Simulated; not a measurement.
# HfGe6Fe6, a composed functional: a self-consistent calculation at fixed positions

Program: an electronic-structure code (development build), plane waves with its own PAW datasets. The cell is a slab in vacuum. It was generated, and needn't be a real material.

## Input

Lengths are in Å, energies in eV and positions fractional. Keys for the starting density, mixing and convergence are left out.

```yaml
crystal:
  lattice:
    - [5.11662, 0.0, 0.0]
    - [0.41635, 7.955061, 0.0]
    - [0.0, 0.0, 12.972111]
  atoms:
    - { symbol: Hf, position: [0.190458, 0.013439, 0.130258] }
    - { symbol: Ge, position: [0.64694, 0.496396, 0.266078] }
    - { symbol: Ge, position: [0.737365, 0.503597, 0.022553] }
    - { symbol: Ge, position: [0.724725, 0.003031, 0.264696] }
    - { symbol: Ge, position: [0.695811, 0.997185, 0.028849] }
    - { symbol: Ge, position: [0.235874, 0.352092, 0.151352] }
    - { symbol: Ge, position: [0.211877, 0.613219, 0.136445] }
    - { symbol: Fe, position: [0.96827, 0.274594, 0.332452] }
    - { symbol: Fe, position: [0.502067, 0.247481, 0.315117] }
    - { symbol: Fe, position: [0.690106, 0.22937, 0.14697] }
    - { symbol: Fe, position: [0.716782, 0.742194, 0.148493] }
    - { symbol: Fe, position: [0.484883, 0.768307, 0.322591] }
    - { symbol: Fe, position: [0.962226, 0.759025, 0.326276] }
kpoints:
  mp_grid: { grid: [4, 3, 1], shift: [0.5, 0.5, 0.0] }
magnetization:
  spin_polarized: false
scf:
  occupations: { method: fermi_dirac }
  lower_state_search: "off"
hamiltonian:
  pseudopotentials: { kind: paw }
  xc: { exchange: r2scan, correlation: pbe }
basis:
  ecutwfc: 500
```

## Result

- Free energy: -68437.4004 eV per cell, -5264.4154 eV per atom (its zero depends on the PAW datasets)
- Energy extrapolated to zero smearing: -68437.0884 eV per cell
- Valence electrons: 206
- k-points at the start of the run: 6
- Spin: not polarised

Electrons near each atom are the smooth valence density's integral over a sphere (radii in Å: Hf 1.40, Ge 1.40, Fe 1.40). The spheres may overlap, only waves up to 11 Å⁻¹ are summed, and the values aren't ionic charges.

| Atom | Electrons |
|---|---|
| Hf 1 | 23.63 |
| Ge 2 | 13.16 |
| Ge 3 | 12.57 |
| Ge 4 | 13.32 |
| Ge 5 | 12.89 |
| Ge 6 | 13.33 |
| Ge 7 | 13.12 |
| Fe 8 | 15.30 |
| Fe 9 | 15.84 |
| Fe 10 | 15.85 |
| Fe 11 | 15.69 |
| Fe 12 | 15.53 |
| Fe 13 | 15.36 |

Long-wave Fourier components of the smooth valence density, as its integral over the cell times exp(-iG·r), in electrons:

| h k l | d, Å | Re | Im |
|---|---|---|---|
| 0 0 1 | 12.972 | 49.2 | -153 |
| 0 1 0 | 7.955 | 8.16 | -3.86 |
| 0 1 1 | 6.782 | 2.23 | -7.12 |
| 0 1 -1 | 6.782 | 9.74 | 4.07 |
| 0 0 2 | 6.486 | -52.0 | -32.3 |
| 1 0 0 | 5.110 | -11.0 | 32.6 |
| 0 1 2 | 5.027 | -2.12 | -5.14 |
| 0 1 -2 | 5.027 | 4.38 | 10.9 |
| 1 0 1 | 4.754 | 15.1 | 14.8 |
| 1 0 -1 | 4.754 | -19.4 | -2.82 |
| 1 1 0 | 4.405 | 0.23 | 0.88 |
| 0 0 3 | 4.324 | 17.4 | -11.1 |
| 1 -1 0 | 4.200 | 6.92 | -4.54 |
| 1 1 1 | 4.171 | 1.72 | -3.48 |

This state isn't known to be the ground state.
